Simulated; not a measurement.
# SnTl2Cl5, a composed functional: a self-consistent calculation at fixed positions

Program: an electronic-structure code (development build), plane waves with its own PAW datasets. The cell is a crystal's, with a point defect. It was generated, and needn't be a real material.

## Input

Lengths are in Å, energies in eV and positions fractional. Keys for the starting density, mixing and convergence are left out.

```yaml
crystal:
  lattice:
    - [-0.022176, 4.942922, 4.901382]
    - [4.974653, -0.01782, 4.897026]
    - [5.015562, 4.979475, -0.058729]
  atoms:
    - { symbol: Sn, position: [0.967144, 0.030767, 0.960125] }
    - { symbol: Tl, position: [0.248809, 0.251465, 0.261934] }
    - { symbol: Tl, position: [0.72703, 0.764791, 0.759397] }
    - { symbol: Cl, position: [0.752423, 0.23567, 0.247535] }
    - { symbol: Cl, position: [0.231678, 0.775553, 0.227987] }
    - { symbol: Cl, position: [0.23478, 0.749695, 0.761927] }
    - { symbol: Cl, position: [0.747652, 0.243669, 0.783031] }
    - { symbol: Cl, position: [0.765676, 0.757493, 0.236001] }
kpoints:
  mp_grid: { grid: [2, 2, 2], shift: [0, 0, 0] }
magnetization:
  spin_polarized: false
scf:
  occupations: { method: fermi_dirac }
hamiltonian:
  pseudopotentials: { kind: paw }
  xc:
    exchange: pbe
    correlation: pbe
    exx: { coeff: 0.159, omega: 0.256 }
basis:
  ecutwfc: 420
```

## Result

The hybrid ran on the mesh above. Its free energy and density were then corrected to a 3×3×3 mesh, by adding the change that a PBE run showed between the two meshes.

- Free energy: -34323.6186 eV per cell, -4290.4523 eV per atom (its zero depends on the PAW datasets)
- Valence electrons: 75
- k-points at the start of the run: 8
- Spin: not polarised

Electrons near each atom are the smooth valence density's integral over a sphere (radii in Å: Sn 1.40, Tl 1.40, Cl 1.28). The spheres may overlap, only waves up to 11 Å⁻¹ are summed, and the values aren't ionic charges.

| Atom | Electrons |
|---|---|
| Sn 1 | 12.78 |
| Tl 2 | 11.07 |
| Tl 3 | 11.07 |
| Cl 4 | 6.23 |
| Cl 5 | 6.19 |
| Cl 6 | 6.24 |
| Cl 7 | 6.58 |
| Cl 8 | 6.27 |

Long-wave Fourier components of the smooth valence density, as its integral over the cell times exp(-iG·r), in electrons:

| h k l | d, Å | Re | Im |
|---|---|---|---|
| 0 0 1 | 5.789 | 14.1 | -3.31 |
| 1 0 0 | 5.732 | 11.7 | 8.01 |
| 0 1 0 | 5.726 | 14.2 | 3.73 |
| 1 1 1 | 5.698 | 14.0 | 8.60 |
| 0 1 1 | 5.006 | -3.31 | 1.99 |
| 1 0 1 | 4.970 | -4.05 | 4.40 |
| 1 1 0 | 4.928 | 7.75 | 1.39 |
| 1 0 -1 | 3.534 | 20.7 | 2.87 |
| 1 1 2 | 3.533 | 11.4 | 3.18 |
| 1 -1 0 | 3.521 | 11.5 | 4.35 |
| 0 1 -1 | 3.519 | 20.2 | -2.26 |
| 1 2 1 | 3.490 | 20.6 | -2.05 |
| 2 1 1 | 3.480 | 19.7 | 5.81 |
| 0 1 2 | 3.029 | 8.65 | -1.11 |

This state isn't known to be the ground state.
